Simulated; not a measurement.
# Ti2N2Br2, a composed functional: a self-consistent calculation at fixed positions

Program: an electronic-structure code (development build), plane waves with its own PAW datasets. The cell is strained, with displaced atoms. It was generated, and needn't be a real material.

## Input

Lengths are in Å, energies in eV and positions fractional. Keys for the starting density, mixing and convergence are left out.

```yaml
crystal:
  lattice:
    - [3.982421, -0.015207, 0.009653]
    - [-0.012968, 3.483575, 0.008984]
    - [0.02048, 0.022351, 8.624484]
  atoms:
    - { symbol: Ti, position: [0.019747, 0.512218, 0.0828], spin: 1.0 }
    - { symbol: Ti, position: [0.525787, 0.047614, 0.93356], spin: 1.0 }
    - { symbol: "N", position: [0.980837, 0.958782, 0.970185] }
    - { symbol: "N", position: [0.487217, 0.514895, 0.061353] }
    - { symbol: Br, position: [0.992654, 0.022594, 0.335423] }
    - { symbol: Br, position: [0.492717, 0.4954, 0.662585] }
kpoints:
  mp_grid: { grid: [3, 3, 1], shift: [0, 0, 0] }
magnetization:
  spin_polarized: true
scf:
  occupations: { method: cold, width: 0.0167 }
hamiltonian:
  pseudopotentials: { kind: paw }
  xc: { exchange: pbe, correlation: pbe, exx: { coeff: 0.052 } }
basis:
  ecutwfc: 420
```

## Result

The hybrid ran on the mesh above. Its free energy and density were then corrected to a 5×5×2 mesh, by adding the change that a PBE run showed between the two meshes.

- Free energy: -11341.4437 eV per cell, -1890.2406 eV per atom (its zero depends on the PAW datasets)
- Valence electrons: 48
- k-points at the start of the run: 5
- Spin: collinear, with every site's spin moment under 0.01 μB

Electrons near each atom are the smooth valence density's integral over a sphere (radii in Å: Ti 1.40, N 1.02, Br 1.40). The spheres may overlap, only waves up to 11 Å⁻¹ are summed, and the values aren't ionic charges.

| Atom | Electrons |
|---|---|
| Ti 1 | 11.69 |
| Ti 2 | 11.37 |
| N 3 | 5.05 |
| N 4 | 4.98 |
| Br 5 | 6.02 |
| Br 6 | 5.98 |

Long-wave Fourier components of the smooth valence density, as the integral over the cell of the density times exp(-iG·r), in electrons:

| h k l | d, Å | Re | Im |
|---|---|---|---|
| 0 0 1 | 8.624 | 22.2 | -1.97 |
| 0 0 2 | 4.312 | 13.2 | -2.58 |
| 1 0 0 | 3.982 | 0.05 | 0.49 |
| 1 0 1 | 3.622 | -1.03 | -11.0 |
| 1 0 -1 | 3.609 | 0.87 | 12.0 |
| 0 1 0 | 3.483 | -0.48 | -1.03 |
| 0 1 1 | 3.236 | 1.00 | 3.09 |
| 0 1 -1 | 3.224 | -0.63 | -3.13 |
| 1 0 2 | 2.933 | -2.65 | -2.40 |
| 1 0 -2 | 2.919 | 1.68 | 3.45 |
| 0 0 3 | 2.875 | 11.9 | -1.57 |
| 0 1 2 | 2.717 | 3.44 | 17.8 |
| 0 1 -2 | 2.703 | -0.52 | -17.5 |
| 1 -1 0 | 2.632 | -2.46 | -0.03 |

This state isn't known to be the ground state. A hybrid can settle in a wrong state on a partly filled d or f shell, so these values are doubtful.
